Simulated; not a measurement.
# MnK3O8C, a composed functional: a self-consistent calculation at fixed positions

Program: an electronic-structure code (development build), plane waves with its own PAW datasets. The cell is a known structure type with other elements put in, at an estimated volume. It was generated, and needn't be a real material.

## Input

Lengths are in Å, energies in eV and positions fractional. Keys for the starting density, mixing and convergence are left out.

```yaml
crystal:
  lattice:
    - [4.44940643, 4.59623738, 0.0]
    - [4.44940643, -4.59623738, 0.0]
    - [3.00730451, 0.0, -4.65036157]
  atoms:
    - { symbol: Mn, position: [0.41528, 0.41528, 0.79619] }
    - { symbol: K, position: [0.0055, 0.0055, 0.7153] }
    - { symbol: K, position: [0.77035, 0.33365, 0.15714] }
    - { symbol: K, position: [0.33365, 0.77035, 0.15714] }
    - { symbol: O, position: [0.3083, 0.3083, 0.1407] }
    - { symbol: O, position: [0.6639, 0.6639, 0.7278] }
    - { symbol: O, position: [0.6616, 0.6616, 0.3377] }
    - { symbol: O, position: [0.9232, 0.9232, 0.304] }
    - { symbol: O, position: [0.4437, 0.1649, 0.7023] }
    - { symbol: O, position: [0.1649, 0.4437, 0.7023] }
    - { symbol: O, position: [0.6468, 0.232, 0.7336] }
    - { symbol: O, position: [0.232, 0.6468, 0.7336] }
    - { symbol: C, position: [0.7554, 0.7554, 0.446] }
kpoints:
  mp_grid: { grid: [3, 3, 4], shift: [0.5, 0.5, 0.0] }
magnetization:
  spin_polarized: false
scf:
  occupations: { method: fermi_dirac, width: 0.0431 }
  lower_state_search: "off"
hamiltonian:
  pseudopotentials: { kind: paw }
  xc:
    exchange: { pbe: { weight: 1.0, kappa: 1.265, mu: 0.2349 } }
    correlation: lyp
basis:
  ecutwfc: 420
```

## Result

- Free energy: -13364.4718 eV per cell, -1028.0363 eV per atom (its zero depends on the PAW datasets)
- Energy extrapolated to zero smearing: -13364.4240 eV per cell
- Valence electrons: 94
- k-points at the start of the run: 14
- Spin: not polarised

Electrons near each atom are the smooth valence density's integral over a sphere (radii in Å: Mn 1.40, K 1.40, O 0.95, C 1.06). The spheres may overlap, only waves up to 11 Å⁻¹ are summed, and the values aren't ionic charges.

| Atom | Electrons |
|---|---|
| Mn 1 | 16.65 |
| K 2 | 7.83 |
| K 3 | 7.87 |
| K 4 | 7.87 |
| O 5 | 5.71 |
| O 6 | 5.94 |
| O 7 | 6.01 |
| O 8 | 6.00 |
| O 9 | 5.70 |
| O 10 | 5.70 |
| O 11 | 5.69 |
| O 12 | 5.69 |
| C 13 | 6.12 |

Long-wave Fourier components of the smooth valence density, as its integral over the cell times exp(-iG·r), in electrons:

| h k l | d, Å | Re | Im |
|---|---|---|---|
| 0 1 0 | 5.798 | -14.6 | -3.65 |
| 1 0 0 | 5.798 | -14.6 | -3.65 |
| 0 1 1 | 4.728 | 6.85 | -18.8 |
| 1 0 1 | 4.728 | 6.85 | -18.8 |
| 0 0 1 | 4.650 | 0.75 | 18.2 |
| 1 -1 0 | 4.596 | 20.1 | 0.00 |
| 1 1 1 | 4.250 | -13.9 | 3.59 |
| 1 1 0 | 3.736 | 12.7 | 13.9 |
| 1 -1 1 | 3.269 | -6.13 | 6.23 |
| 1 -1 -1 | 3.269 | -6.13 | -6.23 |
| 0 2 1 | 3.120 | 5.78 | 22.4 |
| 2 0 1 | 3.120 | 5.78 | 22.4 |
| 0 1 -1 | 3.054 | -15.2 | 1.40 |
| 1 0 -1 | 3.054 | -15.2 | 1.40 |

This state isn't known to be the ground state.
